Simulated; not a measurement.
# S4Tm2Li2, PBE: a self-consistent calculation at fixed positions

Program: an electronic-structure code (development build), plane waves with its own PAW datasets. The cell is a known structure type with other elements put in, at an estimated volume. It was generated, and needn't be a real material.

## Input

Lengths are in Å, energies in eV and positions fractional. Keys for the starting density, mixing and convergence are left out.

```yaml
crystal:
  lattice:
    - [3.76706531, 0.0, 0.0]
    - [-3.76706431, 6.5247507, 0.0]
    - [-1.88353216, 1.08745878, 6.42296201]
  atoms:
    - { symbol: S, position: [0.26, 0.37, 0.78], spin: 0.0 }
    - { symbol: S, position: [0.26, 0.87, 0.78], spin: 0.0 }
    - { symbol: S, position: [0.74, 0.13, 0.22], spin: 0.0 }
    - { symbol: S, position: [0.74, 0.63, 0.22], spin: 0.0 }
    - { symbol: Tm, position: [0.0, 0.0, 0.0], spin: 2.0 }
    - { symbol: Tm, position: [0.0, 0.5, 0.0], spin: -2.0 }
    - { symbol: Li, position: [0.5, 0.25, 0.5], spin: 0.0 }
    - { symbol: Li, position: [0.5, 0.75, 0.5], spin: 0.0 }
kpoints:
  mp_grid: { grid: [6, 3, 3], shift: [0.0, 0.0, 0.0] }
magnetization:
  spin_polarized: true
scf:
  occupations: { method: fermi_dirac, width: 0.0808 }
hamiltonian:
  pseudopotentials: { kind: paw }
  xc: pbe
basis:
  ecutwfc: 420
```

## Result

- Free energy: -29853.5213 eV per cell, -3731.6902 eV per atom (its zero depends on the PAW datasets)
- Energy extrapolated to zero smearing: -29853.3954 eV per cell
- Valence electrons: 76
- k-points at the start of the run: 28
- Spin: collinear
- Total spin moment of the cell: about 0.0 μB

Electrons near each atom are the smooth valence density's integral over a sphere (radii in Å: S 1.32, Tm 1.40, Li 1.40). The spheres may overlap, only waves up to 11 Å⁻¹ are summed, and the values aren't ionic charges. The spin moments are the program's own, from other spheres that don't overlap.

| Atom | Electrons | Spin moment, μB |
|---|---|---|
| S 1 | 5.48 | -0.03 |
| S 2 | 5.48 | 0.03 |
| S 3 | 5.48 | 0.03 |
| S 4 | 5.48 | -0.03 |
| Tm 5 | 21.03 | 1.68 |
| Tm 6 | 21.03 | -1.68 |
| Li 7 | 2.42 | 0.00 |
| Li 8 | 2.42 | 0.00 |

Long-wave Fourier components of the smooth valence density, as its integral over the cell times exp(-iG·r), in electrons:

| h k l | d, Å | Re | Im |
|---|---|---|---|
| 0 0 1 | 6.423 | 40.1 | 0.00 |
| 0 2 0 | 3.217 | 28.0 | 0.00 |
| 1 0 0 | 3.217 | 28.0 | 0.00 |
| 1 -2 -1 | 3.217 | 28.0 | 0.00 |
| 0 0 2 | 3.212 | 25.2 | 0.00 |
| 0 2 1 | 3.090 | 24.3 | 0.00 |
| 1 0 -1 | 3.090 | 24.3 | 0.00 |
| 1 -2 0 | 3.090 | 24.3 | 0.00 |
| 0 2 -1 | 2.701 | 41.3 | 0.00 |
| 1 0 1 | 2.701 | 41.3 | 0.00 |
| 1 -2 -2 | 2.701 | 41.3 | 0.00 |
| 0 2 2 | 2.490 | 22.2 | 0.00 |
| 1 0 -2 | 2.490 | 22.2 | 0.00 |
| 1 -2 1 | 2.490 | 22.2 | 0.00 |

This state isn't known to be the ground state. An open f shell has many self-consistent states, and a run often ends in a higher one.
